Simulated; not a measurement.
# As4Ti4, PBE: a self-consistent calculation at fixed positions

Program: an electronic-structure code (development build), plane waves with its own PAW datasets. The cell is disordered. It was generated, and needn't be a real material.

## Input

Lengths are in Å, energies in eV and positions fractional. Keys for the starting density, mixing and convergence are left out.

```yaml
crystal:
  lattice:
    - [4.723281, -1.137775, -1.347186]
    - [0.242617, 5.710619, 1.170246]
    - [-0.797242, 0.616781, 5.752201]
  atoms:
    - { symbol: As, position: [0.584644, 0.754711, 0.461166] }
    - { symbol: As, position: [0.898543, 0.433837, 0.837977] }
    - { symbol: As, position: [0.3396, 0.609766, 0.760014] }
    - { symbol: As, position: [0.716456, 0.062257, 0.68942] }
    - { symbol: Ti, position: [0.572995, 0.108728, 0.050046] }
    - { symbol: Ti, position: [0.078917, 0.792691, 0.064799] }
    - { symbol: Ti, position: [0.193046, 0.158025, 0.354511] }
    - { symbol: Ti, position: [0.80284, 0.449694, 0.362905] }
kpoints:
  mp_grid: { grid: [4, 3, 4], shift: [0.5, 0.0, 0.5] }
magnetization:
  spin_polarized: false
scf:
  occupations: { method: fermi_dirac }
  lower_state_search: "off"
hamiltonian:
  pseudopotentials: { kind: paw }
  xc: pbe
basis:
  ecutwfc: 420
```

## Result

- Free energy: -29421.0563 eV per cell, -3677.6320 eV per atom (its zero depends on the PAW datasets)
- Energy extrapolated to zero smearing: -29420.8979 eV per cell
- Valence electrons: 108
- k-points at the start of the run: 24
- Spin: not polarised

Electrons near each atom are the smooth valence density's integral over a sphere (radii in Å: As 1.40, Ti 1.40). The spheres may overlap, only waves up to 11 Å⁻¹ are summed, and the values aren't ionic charges.

| Atom | Electrons |
|---|---|
| As 1 | 14.41 |
| As 2 | 14.47 |
| As 3 | 14.13 |
| As 4 | 14.51 |
| Ti 5 | 10.92 |
| Ti 6 | 10.94 |
| Ti 7 | 10.69 |
| Ti 8 | 10.98 |

Long-wave Fourier components of the smooth valence density, as its integral over the cell times exp(-iG·r), in electrons:

| h k l | d, Å | Re | Im |
|---|---|---|---|
| 0 1 0 | 5.527 | -3.11 | 2.83 |
| 0 0 1 | 5.179 | -3.64 | 10.2 |
| 1 0 0 | 4.548 | -3.65 | 15.1 |
| 1 0 -1 | 4.302 | 17.6 | -4.37 |
| 0 1 1 | 4.287 | -2.09 | -11.9 |
| 1 -1 -1 | 4.055 | 5.99 | -0.16 |
| 1 -1 0 | 3.760 | -20.8 | 9.39 |
| 0 1 -1 | 3.417 | 2.91 | 5.23 |
| 1 1 0 | 3.307 | -1.44 | -5.80 |
| 1 1 -1 | 2.978 | 19.9 | 8.84 |
| 1 0 1 | 2.921 | 4.59 | -9.03 |
| 1 -1 -2 | 2.823 | 2.58 | -16.4 |
| 0 2 0 | 2.764 | 3.71 | -13.8 |
| 1 -2 -1 | 2.741 | -23.6 | -11.0 |

This state isn't known to be the ground state.
